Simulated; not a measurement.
# Sn2Sr2, a composed functional: a self-consistent calculation at fixed positions

Program: an electronic-structure code (development build), plane waves with its own PAW datasets. The cell matches entry 1541229 of the Crystallography Open Database, at 1.010 times its volume per atom.

## Input

Lengths are in Å, energies in eV and positions fractional. Keys for the starting density, mixing and convergence are left out.

```yaml
crystal:
  lattice:
    - [5.080864, 0.0, 0.0]
    - [2.540432, -6.040047, 0.0]
    - [0.0, 0.0, -4.508966]
  atoms:
    - { symbol: Sn, position: [0.423, 0.154, 0.75] }
    - { symbol: Sn, position: [0.577, 0.846, 0.25] }
    - { symbol: Sr, position: [0.137, 0.726, 0.75] }
    - { symbol: Sr, position: [0.863, 0.274, 0.25] }
kpoints:
  mp_grid: { grid: [2, 2, 2], shift: [0, 0, 0] }
magnetization:
  spin_polarized: false
scf:
  occupations: { method: fermi_dirac }
hamiltonian:
  pseudopotentials: { kind: paw }
  xc: { preset: r2scan0, exx: 0.298 }
basis:
  ecutwfc: 500
```

## Result

The hybrid ran on the mesh above. Its free energy and density were then corrected to a 4×3×4 mesh, by adding the change that an r2SCAN run showed between the two meshes.

- Free energy: -19190.0162 eV per cell, -4797.5040 eV per atom (its zero depends on the PAW datasets)
- Valence electrons: 48
- k-points at the start of the run: 6
- Spin: not polarised

Electrons near each atom are the smooth valence density's integral over a sphere (radii in Å: Sn 1.40, Sr 1.40). The spheres may overlap, only waves up to 11 Å⁻¹ are summed, and the values aren't ionic charges.

| Atom | Electrons |
|---|---|
| Sn 1 | 12.31 |
| Sn 2 | 12.31 |
| Sr 3 | 7.98 |
| Sr 4 | 7.98 |

Long-wave Fourier components of the smooth valence density, as its integral over the cell times exp(-iG·r), in electrons:

| h k l | d, Å | Re | Im |
|---|---|---|---|
| 0 1 0 | 6.040 | 11.3 | 0.00 |
| 1 0 0 | 4.684 | -10.5 | 0.00 |
| 1 1 0 | 4.684 | -10.5 | 0.00 |
| 0 1 1 | 3.613 | 4.80 | 0.00 |
| 0 1 -1 | 3.613 | -4.80 | 0.00 |
| 1 0 1 | 3.248 | 15.8 | 0.00 |
| 1 0 -1 | 3.248 | -15.8 | 0.00 |
| 1 1 1 | 3.248 | -15.8 | 0.00 |
| 1 1 -1 | 3.248 | 15.8 | 0.00 |
| 1 2 0 | 3.156 | -10.2 | 0.00 |
| 1 -1 0 | 3.156 | -10.2 | 0.00 |
| 0 2 0 | 3.020 | -14.9 | 0.00 |
| 1 2 1 | 2.586 | -18.0 | 0.00 |
| 1 2 -1 | 2.586 | 18.0 | 0.00 |

This state isn't known to be the ground state.
